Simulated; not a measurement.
# Rb2Al2F8, PBE: a self-consistent calculation at fixed positions

Program: an electronic-structure code (development build), plane waves with its own PAW datasets. The cell is strained, with displaced atoms. It was generated, and needn't be a real material.

## Input

Lengths are in Å, energies in eV and positions fractional. Keys for the starting density, mixing and convergence are left out.

```yaml
crystal:
  lattice:
    - [5.011256, 0.006104, 0.004629]
    - [0.006104, 5.171356, 0.031115]
    - [0.005669, 0.038103, 6.315243]
  atoms:
    - { symbol: Rb, position: [0.995252, 0.475454, 0.475223] }
    - { symbol: Rb, position: [0.500974, 0.034977, 0.523224] }
    - { symbol: Al, position: [0.987773, 0.961885, 0.974565] }
    - { symbol: Al, position: [0.51397, 0.501021, 0.00715] }
    - { symbol: F, position: [0.288185, 0.208149, 0.986601] }
    - { symbol: F, position: [0.794105, 0.273158, 0.993287] }
    - { symbol: F, position: [0.70788, 0.772749, 0.989292] }
    - { symbol: F, position: [0.211911, 0.725433, 0.01473] }
    - { symbol: F, position: [0.994186, 0.999128, 0.280777] }
    - { symbol: F, position: [0.490996, 0.533383, 0.73219] }
    - { symbol: F, position: [0.016813, 0.000966, 0.730826] }
    - { symbol: F, position: [0.486731, 0.513319, 0.251235] }
kpoints:
  mp_grid: { grid: [4, 4, 3], shift: [0.0, 0.0, 0.5] }
magnetization:
  spin_polarized: false
scf:
  occupations: { method: gaussian, width: 0.018 }
  lower_state_search: "off"
hamiltonian:
  pseudopotentials: { kind: paw }
  xc: pbe
basis:
  ecutwfc: 420
```

## Result

- Free energy: -14092.2442 eV per cell, -1174.3537 eV per atom (its zero depends on the PAW datasets)
- Energy extrapolated to zero smearing: -14092.2442 eV per cell
- Valence electrons: 80
- k-points at the start of the run: 26
- Spin: not polarised

Electrons near each atom are the smooth valence density's integral over a sphere (radii in Å: Rb 1.40, Al 1.40, F 0.96). The spheres may overlap, only waves up to 11 Å⁻¹ are summed, and the values aren't ionic charges.

| Atom | Electrons |
|---|---|
| Rb 1 | 7.46 |
| Rb 2 | 7.47 |
| Al 3 | 5.85 |
| Al 4 | 5.91 |
| F 5 | 6.78 |
| F 6 | 6.81 |
| F 7 | 6.89 |
| F 8 | 6.86 |
| F 9 | 6.73 |
| F 10 | 6.79 |
| F 11 | 6.86 |
| F 12 | 6.86 |

Long-wave Fourier components of the smooth valence density, as its integral over the cell times exp(-iG·r), in electrons:

| h k l | d, Å | Re | Im |
|---|---|---|---|
| 0 0 1 | 6.315 | 13.2 | 0.82 |
| 0 1 0 | 5.171 | 0.76 | -0.11 |
| 1 0 0 | 5.011 | 0.08 | -1.08 |
| 0 1 1 | 4.025 | -0.34 | 4.48 |
| 0 1 -1 | 3.977 | -0.79 | -0.04 |
| 1 0 1 | 3.929 | -1.11 | -1.86 |
| 1 0 -1 | 3.922 | -1.16 | 1.63 |
| 1 1 0 | 3.603 | 14.5 | -1.97 |
| 1 -1 0 | 3.594 | 14.0 | 1.26 |
| 0 0 2 | 3.157 | 9.72 | 0.97 |
| 1 1 1 | 3.143 | 7.92 | -2.01 |
| 1 -1 -1 | 3.133 | 5.56 | -1.16 |
| 1 1 -1 | 3.116 | 4.26 | 0.17 |
| 1 -1 1 | 3.114 | 6.34 | 0.90 |

This state isn't known to be the ground state.
